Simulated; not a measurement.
# Si8Lu7Au8, r2SCAN: a self-consistent calculation at fixed positions

Program: an electronic-structure code (development build), plane waves with its own PAW datasets. The cell is a crystal's, with a point defect. It was generated, and needn't be a real material.

## Input

Lengths are in Å, energies in eV and positions fractional. Keys for the starting density, mixing and convergence are left out.

```yaml
crystal:
  lattice:
    - [8.491831, -0.013819, -0.009746]
    - [-4.257883, 7.35823, -0.001932]
    - [-0.007919, -0.006384, 6.907879]
  atoms:
    - { symbol: Si, position: [0.165612, 0.327108, 0.295072] }
    - { symbol: Si, position: [0.149905, 0.821688, 0.287452] }
    - { symbol: Si, position: [0.666988, 0.336027, 0.286516] }
    - { symbol: Si, position: [0.668478, 0.825338, 0.291995] }
    - { symbol: Si, position: [0.332331, 0.175625, 0.7891] }
    - { symbol: Si, position: [0.341164, 0.669396, 0.793306] }
    - { symbol: Si, position: [0.832006, 0.16909, 0.789745] }
    - { symbol: Si, position: [0.838388, 0.677122, 0.779025] }
    - { symbol: Lu, position: [0.988801, 0.991245, 0.97765] }
    - { symbol: Lu, position: [0.002325, 0.498181, 0.002967] }
    - { symbol: Lu, position: [0.49642, 0.495226, 0.989947] }
    - { symbol: Lu, position: [0.995054, 0.006429, 0.486264] }
    - { symbol: Lu, position: [0.991492, 0.499904, 0.490144] }
    - { symbol: Lu, position: [0.50457, 0.006341, 0.487335] }
    - { symbol: Lu, position: [0.504538, 0.502459, 0.487173] }
    - { symbol: Au, position: [0.172185, 0.336711, 0.708298] }
    - { symbol: Au, position: [0.167407, 0.845665, 0.704848] }
    - { symbol: Au, position: [0.669751, 0.335272, 0.697225] }
    - { symbol: Au, position: [0.660201, 0.832381, 0.69606] }
    - { symbol: Au, position: [0.336525, 0.173535, 0.186584] }
    - { symbol: Au, position: [0.333194, 0.669597, 0.201056] }
    - { symbol: Au, position: [0.832573, 0.163048, 0.201822] }
    - { symbol: Au, position: [0.825944, 0.655854, 0.202731] }
kpoints:
  mp_grid: { grid: [3, 3, 3], shift: [0.5, 0.0, 0.0] }
magnetization:
  spin_polarized: false
scf:
  occupations: { method: cold, width: 0.0241 }
  lower_state_search: "off"
hamiltonian:
  pseudopotentials: { kind: paw }
  xc: r2scan
basis:
  ecutwfc: 500
```

## Result

- Free energy: -213641.8519 eV per cell, -9288.7762 eV per atom (its zero depends on the PAW datasets)
- Energy extrapolated to zero smearing: -213641.8511 eV per cell
- Valence electrons: 359
- k-points at the start of the run: 14
- Spin: not polarised

Electrons near each atom are the smooth valence density's integral over a sphere (radii in Å: Si 1.40, Lu 1.40, Au 1.40). The spheres may overlap, only waves up to 11 Å⁻¹ are summed, and the values aren't ionic charges.

| Atom | Electrons |
|---|---|
| Si 1 | 3.57 |
| Si 2 | 3.53 |
| Si 3 | 3.66 |
| Si 4 | 3.61 |
| Si 5 | 3.59 |
| Si 6 | 3.48 |
| Si 7 | 3.49 |
| Si 8 | 3.61 |
| Lu 9 | 23.01 |
| Lu 10 | 22.99 |
| Lu 11 | 23.05 |
| Lu 12 | 23.03 |
| Lu 13 | 23.01 |
| Lu 14 | 22.93 |
| Lu 15 | 23.04 |
| Au 16 | 18.23 |
| Au 17 | 18.14 |
| Au 18 | 18.18 |
| Au 19 | 18.22 |
| Au 20 | 18.10 |
| Au 21 | 18.10 |
| Au 22 | 18.12 |
| Au 23 | 18.29 |

Long-wave Fourier components of the smooth valence density, as the integral over the cell of the density times exp(-iG·r), in electrons:

| h k l | d, Å | Re | Im |
|---|---|---|---|
| 1 -1 0 | 7.364 | 24.4 | 0.27 |
| 0 1 0 | 7.351 | -23.8 | -2.05 |
| 1 0 0 | 7.343 | 21.3 | 4.32 |
| 0 0 1 | 6.908 | -21.5 | -2.29 |
| 1 -1 -1 | 5.041 | 21.1 | -4.94 |
| 1 0 -1 | 5.039 | 18.7 | -6.59 |
| 0 1 -1 | 5.039 | -21.4 | -3.51 |
| 1 -1 1 | 5.035 | 21.8 | 5.23 |
| 0 1 1 | 5.029 | -21.0 | 3.18 |
| 1 0 1 | 5.024 | 23.0 | -3.82 |
| 1 -2 0 | 4.251 | 20.2 | 3.07 |
| 2 -1 0 | 4.246 | -20.1 | -0.30 |
| 1 1 0 | 4.239 | 20.2 | 1.05 |
| 2 -2 0 | 3.682 | 70.3 | 2.61 |

This state isn't known to be the ground state.
